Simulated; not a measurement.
# Ru4Ga4Gd2, PBE: a self-consistent calculation at fixed positions

Program: an electronic-structure code (development build), plane waves with its own PAW datasets. The cell is a known structure type with other elements put in, then strained and with its atoms displaced. It was generated, and needn't be a real material.

## Input

Lengths are in Å, energies in eV and positions fractional. Keys for the starting density, mixing and convergence are left out.

```yaml
crystal:
  lattice:
    - [4.227147, 0.011162, 0.008619]
    - [0.011162, 4.205955, 0.009344]
    - [0.020219, 0.02192, 10.0423]
  atoms:
    - { symbol: Ru, position: [0.993291, 0.986385, 0.994508] }
    - { symbol: Ru, position: [0.507439, 0.446014, 0.999606] }
    - { symbol: Ga, position: [0.959177, 0.031404, 0.514332] }
    - { symbol: Ga, position: [0.497931, 0.510745, 0.490222] }
    - { symbol: Ru, position: [0.981008, 0.501921, 0.347162] }
    - { symbol: Ru, position: [0.456455, 0.987039, 0.637057] }
    - { symbol: Ga, position: [0.011704, 0.449058, 0.133768] }
    - { symbol: Ga, position: [0.579662, 0.0157, 0.850771] }
    - { symbol: Gd, position: [0.101052, 0.509366, 0.724028] }
    - { symbol: Gd, position: [0.523482, 0.974549, 0.267221] }
kpoints:
  mp_grid: { grid: [4, 4, 2], shift: [0.5, 0.0, 0.0] }
magnetization:
  spin_polarized: false
scf:
  occupations: { method: fermi_dirac }
  lower_state_search: "off"
hamiltonian:
  pseudopotentials: { kind: paw }
  xc: pbe
basis:
  ecutwfc: 420
```

## Result

- Free energy: -57298.2067 eV per cell, -5729.8207 eV per atom (its zero depends on the PAW datasets)
- Energy extrapolated to zero smearing: -57297.3169 eV per cell
- Valence electrons: 152
- k-points at the start of the run: 16
- Spin: not polarised

Electrons near each atom are the smooth valence density's integral over a sphere (radii in Å: Ru 1.40, Ga 1.40, Gd 1.40). The spheres may overlap, only waves up to 11 Å⁻¹ are summed, and the values aren't ionic charges.

| Atom | Electrons |
|---|---|
| Ru 1 | 15.15 |
| Ru 2 | 15.11 |
| Ga 3 | 12.37 |
| Ga 4 | 12.35 |
| Ru 5 | 15.46 |
| Ru 6 | 15.60 |
| Ga 7 | 12.83 |
| Ga 8 | 12.81 |
| Gd 9 | 15.96 |
| Gd 10 | 15.84 |

Long-wave Fourier components of the smooth valence density, as its integral over the cell times exp(-iG·r), in electrons:

| h k l | d, Å | Re | Im |
|---|---|---|---|
| 0 0 1 | 10.042 | -1.94 | 0.63 |
| 0 0 2 | 5.021 | 9.67 | -2.29 |
| 1 0 0 | 4.227 | -1.15 | 0.18 |
| 0 1 0 | 4.206 | 0.78 | -4.77 |
| 1 0 1 | 3.902 | 10.4 | -5.38 |
| 1 0 -1 | 3.890 | -5.87 | 12.0 |
| 0 1 1 | 3.885 | -0.58 | 5.66 |
| 0 1 -1 | 3.873 | 0.92 | -16.5 |
| 0 0 3 | 3.347 | 14.0 | 3.18 |
| 1 0 2 | 3.240 | -9.83 | 1.41 |
| 0 1 2 | 3.231 | -1.72 | -3.92 |
| 1 0 -2 | 3.227 | 12.4 | 11.7 |
| 0 1 -2 | 3.217 | 2.21 | -7.46 |
| 1 1 0 | 2.989 | -16.6 | 9.16 |

This state isn't known to be the ground state.
